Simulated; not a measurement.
# Br8Tl2PdCd2, PBE: a self-consistent calculation at fixed positions

Program: an electronic-structure code (development build), plane waves with its own PAW datasets. The cell is a known structure type with other elements put in, then strained and with its atoms displaced. It was generated, and needn't be a real material.

## Input

Lengths are in Å, energies in eV and positions fractional. Keys for the starting density, mixing and convergence are left out.

```yaml
crystal:
  lattice:
    - [6.132877, 3.748602, -0.130086]
    - [5.908784, -3.370294, -0.087794]
    - [3.597131, 0.165312, -9.781519]
  atoms:
    - { symbol: Br, position: [0.908461, 0.930282, 0.694201] }
    - { symbol: Br, position: [0.079834, 0.074422, 0.305193] }
    - { symbol: Tl, position: [0.391767, 0.393554, 0.841884] }
    - { symbol: Tl, position: [0.617332, 0.60146, 0.169355] }
    - { symbol: Pd, position: [0.992374, 0.995176, 0.998248] }
    - { symbol: Br, position: [0.353504, 0.352222, 0.507575] }
    - { symbol: Br, position: [0.651749, 0.658911, 0.498134] }
    - { symbol: Cd, position: [0.121529, 0.134108, 0.608108] }
    - { symbol: Cd, position: [0.869533, 0.865932, 0.40924] }
    - { symbol: Br, position: [0.900147, 0.367255, 0.860056] }
    - { symbol: Br, position: [0.623495, 0.106795, 0.134734] }
    - { symbol: Br, position: [0.105629, 0.628758, 0.131116] }
    - { symbol: Br, position: [0.383913, 0.884875, 0.87656] }
kpoints:
  mp_grid: { grid: [3, 3, 2], shift: [0.5, 0.0, 0.0] }
magnetization:
  spin_polarized: false
scf:
  occupations: { method: methfessel_paxton, width: 0.0231 }
  lower_state_search: "off"
hamiltonian:
  pseudopotentials: { kind: paw }
  xc: pbe
basis:
  ecutwfc: 420
```

## Result

- Free energy: -68644.2010 eV per cell, -5280.3232 eV per atom (its zero depends on the PAW datasets)
- Energy extrapolated to zero smearing: -68644.2010 eV per cell
- Valence electrons: 140
- k-points at the start of the run: 10
- Spin: not polarised

Electrons near each atom are the smooth valence density's integral over a sphere (radii in Å: Br 1.40, Tl 1.40, Pd 1.40, Cd 1.40). The spheres may overlap, only waves up to 11 Å⁻¹ are summed, and the values aren't ionic charges.

| Atom | Electrons |
|---|---|
| Br 1 | 6.14 |
| Br 2 | 6.13 |
| Tl 3 | 11.09 |
| Tl 4 | 11.09 |
| Pd 5 | 17.42 |
| Br 6 | 6.05 |
| Br 7 | 6.12 |
| Cd 8 | 18.70 |
| Cd 9 | 18.77 |
| Br 10 | 6.13 |
| Br 11 | 6.09 |
| Br 12 | 6.16 |
| Br 13 | 6.05 |

Long-wave Fourier components of the smooth valence density, as its integral over the cell times exp(-iG·r), in electrons:

| h k l | d, Å | Re | Im |
|---|---|---|---|
| 0 0 1 | 9.714 | -1.18 | 1.57 |
| 1 0 0 | 6.159 | 28.4 | 2.43 |
| 0 1 0 | 5.860 | 27.0 | 0.40 |
| 1 1 1 | 5.858 | 29.7 | 0.99 |
| 1 0 1 | 5.770 | 12.9 | 0.27 |
| 1 1 0 | 5.607 | 17.8 | 1.44 |
| 0 1 1 | 5.473 | 14.7 | 0.59 |
| 0 0 2 | 4.857 | 16.8 | -0.58 |
| 1 0 -1 | 4.773 | -29.1 | -2.76 |
| 0 1 -1 | 4.660 | -29.1 | -1.72 |
| 1 1 2 | 4.580 | -17.6 | 5.67 |
| 1 0 2 | 4.268 | 8.07 | -0.20 |
| 1 1 -1 | 4.238 | 8.57 | -0.10 |
| 0 1 2 | 4.123 | 6.82 | 2.74 |

This state isn't known to be the ground state.
